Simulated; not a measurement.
# TaI6, PBE: a self-consistent calculation at fixed positions

Program: an electronic-structure code (development build), plane waves with its own PAW datasets. The cell is a crystal's, with a point defect. It was generated, and needn't be a real material.

## Input

Lengths are in Å, energies in eV and positions fractional. Keys for the starting density, mixing and convergence are left out.

```yaml
crystal:
  lattice:
    - [5.706983, -0.015916, -5.688649]
    - [-0.01939, 5.682688, -0.003474]
    - [5.68332, -0.022865, 5.664986]
  atoms:
    - { symbol: Ta, position: [0.006342, 0.969708, 0.013325] }
    - { symbol: I, position: [0.23644, 0.983547, 0.252896] }
    - { symbol: I, position: [0.761378, 0.990882, 0.751218] }
    - { symbol: I, position: [0.010425, 0.497417, 0.019482] }
    - { symbol: I, position: [0.507182, 0.510339, 0.501926] }
    - { symbol: I, position: [0.243477, 0.972376, 0.756159] }
    - { symbol: I, position: [0.729287, 0.009456, 0.248936] }
kpoints:
  mp_grid: { grid: [3, 3, 3], shift: [0.0, 0.0, 0.0] }
magnetization:
  spin_polarized: false
scf:
  occupations: { method: fermi_dirac, width: 0.0324 }
  lower_state_search: "off"
hamiltonian:
  pseudopotentials: { kind: paw }
  xc: pbe
basis:
  ecutwfc: 420
```

## Result

- Free energy: -55010.4135 eV per cell, -7858.6305 eV per atom (its zero depends on the PAW datasets)
- Energy extrapolated to zero smearing: -55010.3883 eV per cell
- Valence electrons: 115
- k-points at the start of the run: 14
- Spin: not polarised

Electrons near each atom are the smooth valence density's integral over a sphere (radii in Å: Ta 1.40, I 1.40). The spheres may overlap, only waves up to 11 Å⁻¹ are summed, and the values aren't ionic charges.

| Atom | Electrons |
|---|---|
| Ta 1 | 10.85 |
| I 2 | 15.08 |
| I 3 | 15.02 |
| I 4 | 15.13 |
| I 5 | 14.96 |
| I 6 | 15.04 |
| I 7 | 15.01 |

Long-wave Fourier components of the smooth valence density, as its integral over the cell times exp(-iG·r), in electrons:

| h k l | d, Å | Re | Im |
|---|---|---|---|
| 1 0 0 | 8.058 | 12.4 | -0.81 |
| 0 0 1 | 8.024 | 11.8 | -2.63 |
| 1 0 1 | 5.695 | 38.6 | -2.61 |
| 0 1 0 | 5.683 | 38.4 | 6.62 |
| 1 0 -1 | 5.677 | 38.9 | -1.58 |
| 1 -1 0 | 4.653 | 6.46 | -1.03 |
| 0 1 -1 | 4.650 | 12.1 | 0.20 |
| 1 1 0 | 4.635 | 13.9 | 1.16 |
| 0 1 1 | 4.625 | 7.41 | 1.38 |
| 1 -1 1 | 4.036 | -16.9 | 2.17 |
| 2 0 0 | 4.029 | -15.9 | -7.98 |
| 1 1 -1 | 4.019 | -16.4 | 0.86 |
| 1 -1 -1 | 4.014 | -16.4 | -4.78 |
| 0 0 2 | 4.012 | -16.9 | -3.25 |

This state isn't known to be the ground state.
